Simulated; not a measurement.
# O6Zn2Si2, r2SCAN0: a self-consistent calculation at fixed positions

Program: an electronic-structure code (development build), plane waves with its own PAW datasets. The cell is a known structure type with other elements put in, at an estimated volume. It was generated, and needn't be a real material.

## Input

Lengths are in Å, energies in eV and positions fractional. Keys for the starting density, mixing and convergence are left out.

```yaml
crystal:
  lattice:
    - [2.379675, 4.121718, 0.0]
    - [-2.379675, 4.121718, 0.0]
    - [0.0, -2.747809, 4.645968]
  atoms:
    - { symbol: O, position: [0.5621, 0.9638, 0.7149] }
    - { symbol: O, position: [0.189, 0.5621, 0.7149] }
    - { symbol: O, position: [0.9638, 0.189, 0.7149] }
    - { symbol: O, position: [0.4379, 0.0362, 0.2851] }
    - { symbol: O, position: [0.811, 0.4379, 0.2851] }
    - { symbol: O, position: [0.0362, 0.811, 0.2851] }
    - { symbol: Zn, position: [0.36694, 0.36694, 0.10082] }
    - { symbol: Zn, position: [0.63306, 0.63306, 0.89918] }
    - { symbol: Si, position: [0.15927, 0.15927, 0.47781] }
    - { symbol: Si, position: [0.84073, 0.84073, 0.52219] }
kpoints:
  mp_grid: { grid: [3, 3, 2], shift: [0, 0, 0] }
magnetization:
  spin_polarized: false
scf:
  occupations: { method: fermi_dirac, width: 0.0233 }
hamiltonian:
  pseudopotentials: { kind: paw }
  xc: r2scan0
basis:
  ecutwfc: 500
```

## Result

The hybrid ran on the mesh above. Its free energy and density were then corrected to a 5×5×4 mesh, by adding the change that an r2SCAN run showed between the two meshes.

- Free energy: -11343.9013 eV per cell, -1134.3901 eV per atom (its zero depends on the PAW datasets)
- Valence electrons: 68
- k-points at the start of the run: 10
- Spin: not polarised

Electrons near each atom are the smooth valence density's integral over a sphere (radii in Å: O 0.95, Zn 1.40, Si 1.40). The spheres may overlap, only waves up to 11 Å⁻¹ are summed, and the values aren't ionic charges.

| Atom | Electrons |
|---|---|
| O 1 | 5.95 |
| O 2 | 5.95 |
| O 3 | 5.95 |
| O 4 | 5.95 |
| O 5 | 5.95 |
| O 6 | 5.95 |
| Zn 7 | 11.41 |
| Zn 8 | 11.41 |
| Si 9 | 6.45 |
| Si 10 | 6.45 |

Long-wave Fourier components of the smooth valence density, as its integral over the cell times exp(-iG·r), in electrons:

| h k l | d, Å | Re | Im |
|---|---|---|---|
| 0 0 1 | 4.646 | 4.87 | 0.00 |
| 0 1 0 | 3.953 | -6.51 | 0.00 |
| 1 1 -1 | 3.953 | -6.51 | 0.00 |
| 1 0 0 | 3.953 | -6.51 | 0.00 |
| 0 1 -1 | 3.548 | -6.95 | 0.00 |
| 1 0 -1 | 3.548 | -6.95 | 0.00 |
| 1 1 0 | 3.548 | -6.95 | 0.00 |
| 1 1 -2 | 2.661 | -14.3 | 0.00 |
| 0 1 1 | 2.661 | -14.3 | 0.00 |
| 1 0 1 | 2.661 | -14.3 | 0.00 |
| 1 2 -1 | 2.380 | 5.12 | 0.00 |
| 1 -1 0 | 2.380 | 5.12 | 0.00 |
| 2 1 -1 | 2.380 | 5.12 | 0.00 |
| 0 0 2 | 2.323 | -15.1 | 0.00 |

This state isn't known to be the ground state.
